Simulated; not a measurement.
# Yb2Ba3SSe5, a composed functional: a self-consistent calculation at fixed positions

Program: an electronic-structure code (development build), plane waves with its own PAW datasets. The cell is a known structure type with other elements put in, at an estimated volume. It was generated, and needn't be a real material.

## Input

Lengths are in Å, energies in eV and positions fractional. Keys for the starting density, mixing and convergence are left out.

```yaml
crystal:
  lattice:
    - [4.846063, 0.0, 0.0]
    - [0.0, 4.846063, 0.0]
    - [0.0, 0.0, 13.066093]
  atoms:
    - { symbol: Yb, position: [0.5, 0.5, 0.17758] }
    - { symbol: Yb, position: [0.5, 0.5, 0.82242] }
    - { symbol: Ba, position: [0.0, 0.0, 0.0] }
    - { symbol: Ba, position: [0.0, 0.0, 0.33754] }
    - { symbol: Ba, position: [0.0, 0.0, 0.66246] }
    - { symbol: S, position: [0.5, 0.5, 0.5] }
    - { symbol: Se, position: [0.0, 0.5, 0.2001] }
    - { symbol: Se, position: [0.5, 0.0, 0.2001] }
    - { symbol: Se, position: [0.0, 0.5, 0.7999] }
    - { symbol: Se, position: [0.5, 0.0, 0.7999] }
    - { symbol: Se, position: [0.5, 0.5, 0.0] }
kpoints:
  mp_grid: { grid: [4, 4, 2], shift: [0.0, 0.0, 0.5] }
magnetization:
  spin_polarized: false
scf:
  occupations: { method: fermi_dirac }
  lower_state_search: standard
hamiltonian:
  pseudopotentials: { kind: paw }
  xc: { exchange: r2scan, correlation: pbe }
basis:
  ecutwfc: 500
```

## Result

- Free energy: -73808.6653 eV per cell, -6709.8787 eV per atom (its zero depends on the PAW datasets)
- Energy extrapolated to zero smearing: -73808.4811 eV per cell
- Valence electrons: 164
- k-points at the start of the run: 6
- Spin: not polarised

Electrons near each atom are the smooth valence density's integral over a sphere (radii in Å: Yb 1.40, Ba 1.40, S 1.32, Se 1.40). The spheres may overlap, only waves up to 11 Å⁻¹ are summed, and the values aren't ionic charges.

| Atom | Electrons |
|---|---|
| Yb 1 | 22.78 |
| Yb 2 | 22.78 |
| Ba 3 | 7.32 |
| Ba 4 | 7.41 |
| Ba 5 | 7.41 |
| S 6 | 5.07 |
| Se 7 | 15.50 |
| Se 8 | 15.50 |
| Se 9 | 15.50 |
| Se 10 | 15.50 |
| Se 11 | 15.61 |

Long-wave Fourier components of the smooth valence density, as its integral over the cell times exp(-iG·r), in electrons:

| h k l | d, Å | Re | Im |
|---|---|---|---|
| 0 0 1 | 13.066 | 49.2 | 0.00 |
| 0 0 2 | 6.533 | -53.7 | 0.00 |
| 0 1 0 | 4.846 | -40.2 | 0.00 |
| 1 0 0 | 4.846 | -40.2 | 0.00 |
| 0 1 1 | 4.544 | -26.7 | 0.00 |
| 0 1 -1 | 4.544 | -26.7 | 0.00 |
| 1 0 1 | 4.544 | -26.7 | 0.00 |
| 1 0 -1 | 4.544 | -26.7 | 0.00 |
| 0 0 3 | 4.355 | -55.3 | 0.00 |
| 0 1 2 | 3.892 | 6.69 | 0.00 |
| 0 1 -2 | 3.892 | 6.69 | 0.00 |
| 1 0 2 | 3.892 | 6.69 | 0.00 |
| 1 0 -2 | 3.892 | 6.69 | 0.00 |
| 1 1 0 | 3.427 | 15.4 | 0.00 |

This state isn't known to be the ground state.
